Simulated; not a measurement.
# W4Zr2, PBE: a self-consistent calculation at fixed positions

Program: an electronic-structure code (development build), plane waves with its own PAW datasets. The cell is a known structure type with other elements put in, at an estimated volume. It was generated, and needn't be a real material.

## Input

Lengths are in Å, energies in eV and positions fractional. Keys for the starting density, mixing and convergence are left out.

```yaml
crystal:
  lattice:
    - [0.0, 3.838015, 3.838015]
    - [3.838015, 0.0, 3.838015]
    - [3.838015, 3.838015, 0.0]
  atoms:
    - { symbol: W, position: [0.625, 0.625, 0.625] }
    - { symbol: W, position: [0.125, 0.625, 0.625] }
    - { symbol: W, position: [0.625, 0.625, 0.125] }
    - { symbol: W, position: [0.625, 0.125, 0.625] }
    - { symbol: Zr, position: [0.0, 0.0, 0.0] }
    - { symbol: Zr, position: [0.25, 0.25, 0.25] }
kpoints:
  mp_grid: { grid: [4, 4, 4], shift: [0.0, 0.0, 0.0] }
magnetization:
  spin_polarized: false
scf:
  occupations: { method: fermi_dirac }
  lower_state_search: "off"
hamiltonian:
  pseudopotentials: { kind: paw }
  xc: pbe
basis:
  ecutwfc: 420
```

## Result

- Free energy: -49907.9534 eV per cell, -8317.9922 eV per atom (its zero depends on the PAW datasets)
- Energy extrapolated to zero smearing: -49907.9257 eV per cell
- Valence electrons: 80
- k-points at the start of the run: 8
- Spin: not polarised

Electrons near each atom are the smooth valence density's integral over a sphere (radii in Å: W 1.40, Zr 1.40). The spheres may overlap, only waves up to 11 Å⁻¹ are summed, and the values aren't ionic charges.

| Atom | Electrons |
|---|---|
| W 1 | 12.60 |
| W 2 | 12.60 |
| W 3 | 12.60 |
| W 4 | 12.60 |
| Zr 5 | 9.96 |
| Zr 6 | 9.96 |

Long-wave Fourier components of the smooth valence density, as its integral over the cell times exp(-iG·r), in electrons:

| h k l | d, Å | Re | Im |
|---|---|---|---|
| 0 0 1 | 4.432 | -6.06 | 6.06 |
| 0 1 0 | 4.432 | -6.06 | 6.06 |
| 1 0 0 | 4.432 | -6.06 | 6.06 |
| 1 1 1 | 4.432 | -6.06 | -6.06 |
| 0 1 -1 | 2.714 | 10.4 | 0.00 |
| 1 0 -1 | 2.714 | 10.4 | 0.00 |
| 1 1 2 | 2.714 | 10.4 | 0.00 |
| 1 2 1 | 2.714 | 10.4 | 0.00 |
| 1 -1 0 | 2.714 | 10.4 | 0.00 |
| 2 1 1 | 2.714 | 10.4 | 0.00 |
| 0 1 2 | 2.314 | 11.2 | 11.2 |
| 0 2 1 | 2.314 | 11.2 | 11.2 |
| 1 0 2 | 2.314 | 11.2 | 11.2 |
| 1 1 -1 | 2.314 | 11.2 | -11.2 |

This state isn't known to be the ground state.
